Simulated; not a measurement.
# Zn2Mn4O8, PBEsol: a self-consistent calculation at fixed positions

Program: an electronic-structure code (development build), plane waves with its own PAW datasets. The cell is a slab in vacuum. It was generated, and needn't be a real material.

## Input

Lengths are in Å, energies in eV and positions fractional. Keys for the starting density, mixing and convergence are left out.

```yaml
crystal:
  lattice:
    - [5.796582, 0.0, 0.0]
    - [-0.019859, -5.740032, 0.0]
    - [0.0, 0.0, 17.272806]
  atoms:
    - { symbol: Zn, position: [0.450363, 0.439361, 0.251068] }
    - { symbol: Zn, position: [0.452444, 0.964478, 0.102566] }
    - { symbol: Mn, position: [0.931197, 0.208769, 0.175849] }
    - { symbol: Mn, position: [0.66179, 0.388172, 0.038173] }
    - { symbol: Mn, position: [0.945569, 0.718652, 0.178405] }
    - { symbol: Mn, position: [0.210234, 0.423034, 0.037182] }
    - { symbol: O, position: [0.41075, 0.672119, 0.024373] }
    - { symbol: O, position: [0.709532, 0.428254, 0.166525] }
    - { symbol: O, position: [0.415049, 0.177278, 0.015071] }
    - { symbol: O, position: [0.153186, 0.443983, 0.168324] }
    - { symbol: O, position: [0.938832, 0.22296, 0.050291] }
    - { symbol: O, position: [0.731291, 0.9537, 0.189279] }
    - { symbol: O, position: [0.952171, 0.668289, 0.055117] }
    - { symbol: O, position: [0.220443, 0.967568, 0.160491] }
kpoints:
  mp_grid: { grid: [3, 3, 1], shift: [0.5, 0.0, 0.0] }
magnetization:
  spin_polarized: false
scf:
  occupations: { method: fermi_dirac, width: 0.0383 }
  lower_state_search: "off"
hamiltonian:
  pseudopotentials: { kind: paw }
  xc: pbesol
basis:
  ecutwfc: 420
```

## Result

- Free energy: -26510.3371 eV per cell, -1893.5955 eV per atom (its zero depends on the PAW datasets)
- Energy extrapolated to zero smearing: -26510.2553 eV per cell
- Valence electrons: 132
- k-points at the start of the run: 5
- Spin: not polarised

Electrons near each atom are the smooth valence density's integral over a sphere (radii in Å: Zn 1.40, Mn 1.40, O 0.95). The spheres may overlap, only waves up to 11 Å⁻¹ are summed, and the values aren't ionic charges.

| Atom | Electrons |
|---|---|
| Zn 1 | 10.92 |
| Zn 2 | 12.09 |
| Mn 3 | 15.33 |
| Mn 4 | 14.68 |
| Mn 5 | 14.70 |
| Mn 6 | 15.07 |
| O 7 | 5.50 |
| O 8 | 5.60 |
| O 9 | 5.62 |
| O 10 | 5.58 |
| O 11 | 5.55 |
| O 12 | 5.62 |
| O 13 | 5.41 |
| O 14 | 5.64 |

Long-wave Fourier components of the smooth valence density, as the integral over the cell of the density times exp(-iG·r), in electrons:

| h k l | d, Å | Re | Im |
|---|---|---|---|
| 0 0 1 | 17.273 | 85.6 | -78.5 |
| 0 0 2 | 8.636 | 7.64 | -75.3 |
| 1 0 0 | 5.796 | 3.65 | 0.73 |
| 0 0 3 | 5.758 | -14.8 | -22.9 |
| 0 1 0 | 5.740 | -21.7 | -18.2 |
| 1 0 1 | 5.495 | 5.99 | -11.0 |
| 1 0 -1 | 5.495 | -4.13 | 6.53 |
| 0 1 1 | 5.447 | -20.9 | -5.80 |
| 0 1 -1 | 5.447 | -7.35 | -21.9 |
| 1 0 2 | 4.813 | -7.37 | -23.0 |
| 1 0 -2 | 4.813 | -16.6 | 4.40 |
| 0 1 2 | 4.780 | -14.5 | -7.75 |
| 0 1 -2 | 4.780 | -3.52 | -9.61 |
| 0 0 4 | 4.318 | 13.0 | 1.68 |

This state isn't known to be the ground state. Spin polarisation was switched off, and a magnetic state may lie much lower.
